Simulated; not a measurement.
# Cd2P2F8, PBE: a self-consistent calculation at fixed positions

Program: an electronic-structure code (development build), plane waves with its own PAW datasets. The cell is a known structure type with other elements put in, at an estimated volume. It was generated, and needn't be a real material.

## Input

Lengths are in Å, energies in eV and positions fractional. Keys for the starting density, mixing and convergence are left out.

```yaml
crystal:
  lattice:
    - [0.0, 5.478779, 0.0]
    - [5.478779, 0.0, 0.0]
    - [2.73939, 2.73939, -5.306025]
  atoms:
    - { symbol: Cd, position: [0.25, 0.25, 0.5] }
    - { symbol: Cd, position: [0.75, 0.75, 0.5] }
    - { symbol: P, position: [0.5, 0.0, 0.0] }
    - { symbol: P, position: [0.0, 0.5, 0.0] }
    - { symbol: F, position: [0.8101, 0.3101, 0.746] }
    - { symbol: F, position: [0.3101, 0.4439, 0.746] }
    - { symbol: F, position: [0.4439, 0.9439, 0.746] }
    - { symbol: F, position: [0.9439, 0.8101, 0.746] }
    - { symbol: F, position: [0.6899, 0.5561, 0.254] }
    - { symbol: F, position: [0.1899, 0.6899, 0.254] }
    - { symbol: F, position: [0.0561, 0.1899, 0.254] }
    - { symbol: F, position: [0.5561, 0.0561, 0.254] }
kpoints:
  mp_grid: { grid: [4, 4, 4], shift: [0.0, 0.0, 0.0] }
magnetization:
  spin_polarized: false
scf:
  occupations: { method: fermi_dirac }
  lower_state_search: "off"
hamiltonian:
  pseudopotentials: { kind: paw }
  xc: pbe
basis:
  ecutwfc: 420
```

## Result

- Free energy: -24483.9853 eV per cell, -2040.3321 eV per atom (its zero depends on the PAW datasets)
- Energy extrapolated to zero smearing: -24483.8480 eV per cell
- Valence electrons: 106
- k-points at the start of the run: 13
- Spin: not polarised

Electrons near each atom are the smooth valence density's integral over a sphere (radii in Å: Cd 1.40, P 1.39, F 0.96). The spheres may overlap, only waves up to 11 Å⁻¹ are summed, and the values aren't ionic charges.

| Atom | Electrons |
|---|---|
| Cd 1 | 18.42 |
| Cd 2 | 18.42 |
| P 3 | 4.55 |
| P 4 | 4.55 |
| F 5 | 6.69 |
| F 6 | 6.69 |
| F 7 | 6.69 |
| F 8 | 6.69 |
| F 9 | 6.69 |
| F 10 | 6.69 |
| F 11 | 6.69 |
| F 12 | 6.69 |

Long-wave Fourier components of the smooth valence density, as its integral over the cell times exp(-iG·r), in electrons:

| h k l | d, Å | Re | Im |
|---|---|---|---|
| 0 0 1 | 5.306 | -28.7 | 0.00 |
| 1 1 1 | 3.874 | 17.7 | 0.00 |
| 1 -1 0 | 3.874 | 17.7 | 0.00 |
| 1 1 0 | 3.129 | -30.8 | 0.00 |
| 1 1 2 | 3.129 | -30.8 | 0.00 |
| 1 -1 1 | 3.129 | -30.8 | 0.00 |
| 1 -1 -1 | 3.129 | -30.8 | 0.00 |
| 0 0 2 | 2.653 | -13.3 | 0.00 |
| 0 2 0 | 2.434 | -20.7 | 0.00 |
| 0 2 2 | 2.434 | -20.7 | 0.00 |
| 2 0 0 | 2.434 | -20.7 | 0.00 |
| 2 0 2 | 2.434 | -20.7 | 0.00 |
| 1 2 1 | 2.387 | 17.5 | 0.00 |
| 1 2 2 | 2.387 | 17.5 | 0.00 |

This state isn't known to be the ground state.
